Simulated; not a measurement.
# O4K2Co2F, r2SCAN +U: a self-consistent calculation at fixed positions

Program: an electronic-structure code (development build), plane waves with its own PAW datasets. The cell is a crystal's, with a point defect. It was generated, and needn't be a real material.

## Input

Lengths are in Å, energies in eV and positions fractional. Keys for the starting density, mixing and convergence are left out.

```yaml
crystal:
  lattice:
    - [4.03157, 0.000355, 0.001762]
    - [0.000355, 4.027257, -0.000509]
    - [0.003655, -0.001057, 8.365455]
  atoms:
    - { symbol: O, position: [0.749609, 0.262008, 0.996356] }
    - { symbol: O, position: [0.256059, 0.753471, 0.999602] }
    - { symbol: K, position: [0.237282, 0.257242, 0.657654] }
    - { symbol: K, position: [0.754793, 0.753518, 0.34233] }
    - { symbol: Co, position: [0.24633, 0.258564, 0.07903] }
    - { symbol: Co, position: [0.745807, 0.745275, 0.919125] }
    - { symbol: O, position: [0.258329, 0.261374, 0.321809] }
    - { symbol: O, position: [0.755522, 0.743843, 0.677663] }
    - { symbol: F, position: [0.781219, 0.172907, 0.879052] }
kpoints:
  mp_grid: { grid: [5, 5, 2], shift: [0.5, 0.0, 0.0] }
magnetization:
  spin_polarized: false
scf:
  occupations: { method: fermi_dirac }
  lower_state_search: "off"
hamiltonian:
  pseudopotentials: { kind: paw }
  xc: r2scan
  hubbard:
    projectors: all-electron-ortho-atomic
    sites: [{ species: Co, l: d, u_eff: 4.76 }]
total_charge: 2
basis:
  ecutwfc: 500
```

## Result

- Free energy: -16423.4089 eV per cell, -1824.8232 eV per atom (its zero depends on the PAW datasets)
- Energy extrapolated to zero smearing: -16423.2728 eV per cell
- Valence electrons: 81
- k-points at the start of the run: 26
- Spin: not polarised

Electrons near each atom are the smooth valence density's integral over a sphere (radii in Å: O 0.95, K 1.40, Co 1.39, F 0.96). The spheres may overlap, only waves up to 11 Å⁻¹ are summed, and the values aren't ionic charges.

| Atom | Electrons |
|---|---|
| O 1 | 7.03 |
| O 2 | 5.55 |
| K 3 | 7.79 |
| K 4 | 7.77 |
| Co 5 | 16.15 |
| Co 6 | 16.87 |
| O 7 | 5.31 |
| O 8 | 5.34 |
| F 9 | 7.81 |

Eigenvalues of the Hubbard occupation matrices (for one spin):

- Co 5 3d: 0.20 0.44 0.99 0.99 1.00
- Co 6 3d: 0.22 0.44 0.99 0.99 1.00

Long-wave Fourier components of the smooth valence density, as its integral over the cell times exp(-iG·r), in electrons:

| h k l | d, Å | Re | Im |
|---|---|---|---|
| 0 0 1 | 8.366 | 30.3 | 4.88 |
| 0 0 2 | 4.183 | 13.8 | 6.27 |
| 1 0 0 | 4.032 | 1.49 | 5.57 |
| 0 1 0 | 4.027 | 0.58 | -4.81 |
| 1 0 1 | 3.633 | -15.6 | 4.76 |
| 1 0 -1 | 3.631 | 16.1 | 2.62 |
| 0 1 -1 | 3.629 | 9.39 | -5.18 |
| 0 1 1 | 3.628 | -7.44 | -1.67 |
| 1 0 2 | 2.904 | -28.3 | -0.15 |
| 0 1 -2 | 2.901 | 17.9 | -3.07 |
| 1 0 -2 | 2.901 | 27.6 | -0.11 |
| 0 1 2 | 2.901 | -18.6 | 2.54 |
| 1 1 0 | 2.849 | -28.8 | 1.14 |
| 1 -1 0 | 2.849 | 29.7 | 4.16 |

This state isn't known to be the ground state.
